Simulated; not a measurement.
# ZnNC, a composed functional: a self-consistent calculation at fixed positions

Program: an electronic-structure code (development build), plane waves with its own PAW datasets. The system is an isolated atom, molecule or cluster in a periodic box.

## Input

Lengths are in Å, energies in eV and positions fractional. Keys for the starting density, mixing and convergence are left out.

```yaml
crystal:
  lattice:
    - [12.152108, 0.0, 0.0]
    - [0.0, 9.980472, 0.0]
    - [0.0, 0.0, 10.250379]
  atoms:
    - { symbol: Zn, position: [0.624710677, 0.529674781, 0.473112238], spin: 0.3333 }
    - { symbol: "N", position: [0.460098249, 0.484140332, 0.505326602], spin: 0.3333 }
    - { symbol: C, position: [0.375289323, 0.470325219, 0.526887762], spin: 0.3333 }
kpoints:
  mp_grid: { grid: [1, 1, 1], shift: [0.0, 0.0, 0.0] }
magnetization:
  spin_polarized: true
scf:
  occupations: { method: gaussian, width: 0.0651 }
hamiltonian:
  pseudopotentials: { kind: paw }
  xc:
    exchange: { pbe: { weight: 1.0, kappa: 0.541, mu: 0.1444 } }
    correlation: { pbe: { weight: 1.0, beta: 0.0885 } }
basis:
  ecutwfc: 420
```

## Result

- Free energy: -3896.1664 eV per cell, -1298.7221 eV per atom (its zero depends on the PAW datasets)
- Energy extrapolated to zero smearing: -3896.1664 eV per cell
- Valence electrons: 21
- k-points at the start of the run: 1
- Spin: collinear
- Total spin moment of the cell: about 1.0 μB

Electrons near each atom are the smooth valence density's integral over a sphere (radii in Å: Zn 1.40, N 1.02, C 1.06). The spheres may overlap, only waves up to 11 Å⁻¹ are summed, and the values aren't ionic charges. The spin moments are the program's own, from other spheres that don't overlap.

| Atom | Electrons | Spin moment, μB |
|---|---|---|
| Zn 1 | 10.83 | 0.14 |
| N 2 | 5.57 | 0.05 |
| C 3 | 4.86 | 0.03 |

Long-wave Fourier components of the smooth valence density, as its integral over the cell times exp(-iG·r), in electrons:

| h k l | d, Å | Re | Im |
|---|---|---|---|
| 1 0 0 | 12.152 | -15.6 | 3.89 |
| 0 0 1 | 10.250 | -19.9 | -1.05 |
| 0 1 0 | 9.980 | -19.8 | 0.85 |
| 1 0 1 | 7.835 | 16.7 | -3.07 |
| 1 0 -1 | 7.835 | 13.1 | -4.45 |
| 1 1 0 | 7.713 | 12.7 | -4.21 |
| 1 -1 0 | 7.713 | 16.9 | -3.28 |
| 0 1 1 | 7.151 | 19.4 | 0.18 |
| 0 1 -1 | 7.151 | 18.4 | -1.83 |
| 1 1 1 | 6.163 | -14.2 | 3.57 |
| 1 1 -1 | 6.163 | -10.1 | 4.60 |
| 1 -1 1 | 6.163 | -17.5 | 2.36 |
| 1 -1 -1 | 6.163 | -14.7 | 4.00 |
| 2 0 0 | 6.076 | 3.94 | -4.74 |

This state isn't known to be the ground state.
